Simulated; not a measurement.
# ScZn3B2, r2SCAN: a self-consistent calculation at fixed positions

Program: an electronic-structure code (development build), plane waves with its own PAW datasets. The cell is a known structure type with other elements put in, at an estimated volume, with no exact symmetry. It was generated, and needn't be a real material.

## Input

Lengths are in Å, energies in eV and positions fractional. Keys for the starting density, mixing and convergence are left out.

```yaml
crystal:
  lattice:
    - [5.35537669, 0.04397976, -0.00673273]
    - [-2.63960133, 4.70272251, -0.0245746]
    - [-0.00378512, -0.01813752, 2.99502478]
  atoms:
    - { symbol: Sc, position: [0.986137, 0.974842, 0.991748] }
    - { symbol: Zn, position: [0.491878, 0.98202, 0.483148] }
    - { symbol: Zn, position: [0.502697, 0.496607, 0.492799] }
    - { symbol: Zn, position: [0.014547, 0.494348, 0.477879] }
    - { symbol: B, position: [0.334893, 0.657994, 0.018862] }
    - { symbol: B, position: [0.681513, 0.345412, 0.011793] }
kpoints:
  mp_grid: { grid: [4, 4, 6], shift: [0.0, 0.5, 0.5] }
magnetization:
  spin_polarized: false
scf:
  occupations: { method: fermi_dirac, width: 0.0991 }
  lower_state_search: "off"
hamiltonian:
  pseudopotentials: { kind: paw }
  xc: r2scan
basis:
  ecutwfc: 500
```

## Result

- Free energy: -12428.3018 eV per cell, -2071.3836 eV per atom (its zero depends on the PAW datasets)
- Energy extrapolated to zero smearing: -12428.2573 eV per cell
- Valence electrons: 53
- k-points at the start of the run: 48
- Spin: not polarised

Electrons near each atom are the smooth valence density's integral over a sphere (radii in Å: Sc 1.40, Zn 1.40, B 1.15). The spheres may overlap, only waves up to 11 Å⁻¹ are summed, and the values aren't ionic charges.

| Atom | Electrons |
|---|---|
| Sc 1 | 9.50 |
| Zn 2 | 11.77 |
| Zn 3 | 11.90 |
| Zn 4 | 11.90 |
| B 5 | 2.91 |
| B 6 | 2.77 |

Long-wave Fourier components of the smooth valence density, as its integral over the cell times exp(-iG·r), in electrons:

| h k l | d, Å | Re | Im |
|---|---|---|---|
| 0 1 0 | 4.724 | -4.32 | 1.95 |
| 1 0 0 | 4.691 | -3.83 | -0.43 |
| 1 -1 0 | 4.627 | -3.77 | 1.02 |
| 0 0 1 | 2.995 | -16.2 | -2.44 |
| 1 1 0 | 2.734 | 0.10 | 0.46 |
| 1 -2 0 | 2.696 | -0.04 | -0.81 |
| 2 -1 0 | 2.677 | 0.24 | 1.96 |
| 0 1 -1 | 2.543 | 11.7 | -0.55 |
| 1 0 -1 | 2.534 | 12.2 | 0.99 |
| 1 -1 1 | 2.518 | 11.9 | 0.43 |
| 0 1 1 | 2.516 | 11.7 | 1.42 |
| 1 0 1 | 2.515 | 11.7 | 1.91 |
| 1 -1 -1 | 2.510 | 11.4 | -3.33 |
| 0 2 0 | 2.362 | 25.7 | 4.03 |

This state isn't known to be the ground state.
